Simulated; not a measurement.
# Na2Nb2O6, PBE: a self-consistent calculation at fixed positions

Program: an electronic-structure code (development build), plane waves with its own PAW datasets. The cell is disordered. It was generated, and needn't be a real material.

## Input

Lengths are in Å, energies in eV and positions fractional. Keys for the starting density, mixing and convergence are left out.

```yaml
crystal:
  lattice:
    - [4.335584, -0.025187, -0.780209]
    - [1.222002, 5.217055, -0.912626]
    - [0.123444, 0.182855, 5.618316]
  atoms:
    - { symbol: Na, position: [0.551768, 0.534849, 0.050047] }
    - { symbol: Na, position: [0.036343, 0.769942, 0.341486] }
    - { symbol: Nb, position: [0.515078, 0.220491, 0.408545] }
    - { symbol: Nb, position: [0.010986, 0.437088, 0.707629] }
    - { symbol: O, position: [0.501736, 0.899334, 0.88016] }
    - { symbol: O, position: [0.544612, 0.796113, 0.435108] }
    - { symbol: O, position: [0.568544, 0.161197, 0.804757] }
    - { symbol: O, position: [0.146471, 0.832504, 0.762614] }
    - { symbol: O, position: [0.257212, 0.991853, 0.100983] }
    - { symbol: O, position: [0.844629, 0.003083, 0.010426] }
kpoints:
  mp_grid: { grid: [4, 4, 3], shift: [0.5, 0.5, 0.0] }
magnetization:
  spin_polarized: false
scf:
  occupations: { method: fermi_dirac }
  lower_state_search: "off"
hamiltonian:
  pseudopotentials: { kind: paw }
  xc: pbe
basis:
  ecutwfc: 420
```

## Result

- Free energy: -15461.2173 eV per cell, -1546.1217 eV per atom (its zero depends on the PAW datasets)
- Energy extrapolated to zero smearing: -15461.1113 eV per cell
- Valence electrons: 80
- k-points at the start of the run: 24
- Spin: not polarised

Electrons near each atom are the smooth valence density's integral over a sphere (radii in Å: Na 1.40, Nb 1.40, O 0.95). The spheres may overlap, only waves up to 11 Å⁻¹ are summed, and the values aren't ionic charges.

| Atom | Electrons |
|---|---|
| Na 1 | 8.55 |
| Na 2 | 8.64 |
| Nb 3 | 11.08 |
| Nb 4 | 11.03 |
| O 5 | 5.46 |
| O 6 | 5.48 |
| O 7 | 5.53 |
| O 8 | 5.45 |
| O 9 | 5.45 |
| O 10 | 5.45 |

Long-wave Fourier components of the smooth valence density, as the integral over the cell of the density times exp(-iG·r), in electrons:

| h k l | d, Å | Re | Im |
|---|---|---|---|
| 0 0 1 | 5.528 | 2.51 | 3.69 |
| 0 1 0 | 5.244 | 8.04 | 4.53 |
| 1 0 0 | 4.235 | -8.63 | -0.49 |
| 0 1 -1 | 4.005 | 0.16 | 5.71 |
| 1 1 0 | 3.742 | 0.67 | 6.11 |
| 0 1 1 | 3.632 | 9.74 | -1.16 |
| 1 0 -1 | 3.592 | -3.69 | -3.68 |
| 1 1 -1 | 3.401 | 6.08 | -1.32 |
| 1 0 1 | 3.171 | -3.53 | 6.46 |
| 1 -1 0 | 2.977 | -8.66 | -10.7 |
| 1 1 1 | 2.865 | 11.2 | -15.0 |
| 0 0 2 | 2.764 | 1.12 | 10.2 |
| 1 -1 -1 | 2.660 | 14.8 | 15.9 |
| 0 2 0 | 2.622 | -0.27 | 7.12 |

This state isn't known to be the ground state.
